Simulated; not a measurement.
# Cd3ZrAu2La2Sb4, r2SCAN: a self-consistent calculation at fixed positions

Program: an electronic-structure code (development build), plane waves with its own PAW datasets. The cell is a stack of two films. It was generated, and needn't be a real material.

## Input

Lengths are in Å, energies in eV and positions fractional. Keys for the starting density, mixing and convergence are left out.

```yaml
crystal:
  lattice:
    - [4.422068, -0.025053, 0.00871]
    - [0.025053, -4.384327, 0.02144]
    - [0.030237, -0.074427, 15.227926]
  atoms:
    - { symbol: Cd, position: [0.927144, 0.711937, 0.213793] }
    - { symbol: Cd, position: [0.436914, 0.225802, 0.217912] }
    - { symbol: Cd, position: [0.942425, 0.213281, 0.072407] }
    - { symbol: Zr, position: [0.444842, 0.711309, 0.073324] }
    - { symbol: Au, position: [0.50052, 0.536362, 0.577121] }
    - { symbol: Au, position: [0.001146, 0.035868, 0.575688] }
    - { symbol: La, position: [0.994992, 0.543794, 0.411266] }
    - { symbol: La, position: [0.500001, 0.032813, 0.741514] }
    - { symbol: Sb, position: [0.004775, 0.535376, 0.79689] }
    - { symbol: Sb, position: [0.502243, 0.055175, 0.352048] }
    - { symbol: Sb, position: [0.516243, 0.545994, 0.920351] }
    - { symbol: Sb, position: [0.005164, 0.033362, 0.925014] }
kpoints:
  mp_grid: { grid: [4, 4, 2], shift: [0.5, 0.5, 0.0] }
magnetization:
  spin_polarized: false
scf:
  occupations: { method: fermi_dirac }
  lower_state_search: "off"
hamiltonian:
  pseudopotentials: { kind: paw }
  xc: r2scan
basis:
  ecutwfc: 500
```

## Result

- Free energy: -93851.4421 eV per cell, -7820.9535 eV per atom (its zero depends on the PAW datasets)
- Energy extrapolated to zero smearing: -93851.3238 eV per cell
- Valence electrons: 192
- k-points at the start of the run: 16
- Spin: not polarised

Electrons near each atom are the smooth valence density's integral over a sphere (radii in Å: Cd 1.40, Zr 1.40, Au 1.40, La 1.40, Sb 1.40). The spheres may overlap, only waves up to 11 Å⁻¹ are summed, and the values aren't ionic charges.

| Atom | Electrons |
|---|---|
| Cd 1 | 18.82 |
| Cd 2 | 19.19 |
| Cd 3 | 19.05 |
| Zr 4 | 10.14 |
| Au 5 | 17.76 |
| Au 6 | 17.76 |
| La 7 | 8.17 |
| La 8 | 8.21 |
| Sb 9 | 13.33 |
| Sb 10 | 13.60 |
| Sb 11 | 13.42 |
| Sb 12 | 13.34 |

Long-wave Fourier components of the smooth valence density, as its integral over the cell times exp(-iG·r), in electrons:

| h k l | d, Å | Re | Im |
|---|---|---|---|
| 0 0 1 | 15.227 | 15.2 | -14.1 |
| 0 0 2 | 7.614 | -0.81 | -17.1 |
| 0 0 3 | 5.076 | -12.7 | 30.9 |
| 1 0 0 | 4.422 | 7.01 | 4.64 |
| 0 1 0 | 4.384 | 0.25 | -8.11 |
| 1 0 1 | 4.251 | 14.5 | 10.5 |
| 1 0 -1 | 4.242 | 9.84 | -3.72 |
| 0 1 1 | 4.224 | -10.9 | -13.7 |
| 0 1 -1 | 4.202 | 4.15 | 5.04 |
| 1 0 2 | 3.830 | 10.3 | -3.44 |
| 1 0 -2 | 3.817 | 6.00 | 7.12 |
| 0 1 2 | 3.815 | -4.46 | -5.26 |
| 0 0 4 | 3.807 | -5.75 | -15.7 |
| 0 1 -2 | 3.783 | 6.47 | -0.99 |

This state isn't known to be the ground state.
